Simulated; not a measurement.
# F2Mn2Zr2, r2SCAN +U: a self-consistent calculation at fixed positions

Program: an electronic-structure code (development build), plane waves with its own PAW datasets. The cell is a known structure type with other elements put in, at an estimated volume. It was generated, and needn't be a real material.

## Input

Lengths are in Å, energies in eV and positions fractional. Keys for the starting density, mixing and convergence are left out.

```yaml
crystal:
  lattice:
    - [3.51349484, 0.0, 0.0]
    - [0.0, 3.51349484, 0.0]
    - [0.0, 0.0, 6.43927803]
  atoms:
    - { symbol: F, position: [0.0, 0.5, 0.1884], spin: 0.0 }
    - { symbol: F, position: [0.5, 0.0, 0.8116], spin: 0.0 }
    - { symbol: Mn, position: [0.0, 0.0, 0.0], spin: 4.5 }
    - { symbol: Mn, position: [0.5, 0.5, 0.0], spin: 4.5 }
    - { symbol: Zr, position: [0.0, 0.5, 0.6434], spin: 0.0 }
    - { symbol: Zr, position: [0.5, 0.0, 0.3566], spin: 0.0 }
kpoints:
  mp_grid: { grid: [5, 5, 3], shift: [0.5, 0.5, 0.5] }
magnetization:
  spin_polarized: true
scf:
  occupations: { method: fermi_dirac }
hamiltonian:
  pseudopotentials: { kind: paw }
  xc: r2scan
  hubbard:
    projectors: all-electron-ortho-atomic
    sites: [{ species: Mn, l: d, u_eff: 4.09 }]
basis:
  ecutwfc: 500
```

## Result

- Free energy: -17809.7951 eV per cell, -2968.2992 eV per atom (its zero depends on the PAW datasets)
- Energy extrapolated to zero smearing: -17809.7284 eV per cell
- Valence electrons: 68
- k-points at the start of the run: 12
- Spin: collinear
- Total spin moment of the cell: about 6.7 μB

Electrons near each atom are the smooth valence density's integral over a sphere (radii in Å: F 0.96, Mn 1.40, Zr 1.40). The spheres may overlap, only waves up to 11 Å⁻¹ are summed, and the values aren't ionic charges. The spin moments are the program's own, from other spheres that don't overlap.

| Atom | Electrons | Spin moment, μB |
|---|---|---|
| F 1 | 6.81 | 0.07 |
| F 2 | 6.81 | 0.07 |
| Mn 3 | 14.79 | 3.79 |
| Mn 4 | 14.79 | 3.79 |
| Zr 5 | 10.17 | -0.55 |
| Zr 6 | 10.17 | -0.55 |

Long-wave Fourier components of the smooth valence density, as its integral over the cell times exp(-iG·r), in electrons:

| h k l | d, Å | Re | Im |
|---|---|---|---|
| 0 0 1 | 6.439 | 19.7 | 0.00 |
| 0 0 2 | 3.220 | 11.1 | 0.00 |
| 0 1 1 | 3.084 | 0.00 | 0.32 |
| 0 1 -1 | 3.084 | 0.00 | -0.32 |
| 1 0 1 | 3.084 | 0.00 | -0.32 |
| 1 0 -1 | 3.084 | 0.00 | 0.32 |
| 1 1 0 | 2.484 | -0.61 | 0.00 |
| 1 -1 0 | 2.484 | -0.61 | 0.00 |
| 0 1 2 | 2.374 | 0.00 | 14.7 |
| 0 1 -2 | 2.374 | 0.00 | -14.7 |
| 1 0 2 | 2.374 | 0.00 | -14.7 |
| 1 0 -2 | 2.374 | 0.00 | 14.7 |
| 1 1 1 | 2.318 | 18.8 | 0.00 |
| 1 1 -1 | 2.318 | 18.8 | 0.00 |

This state isn't known to be the ground state.
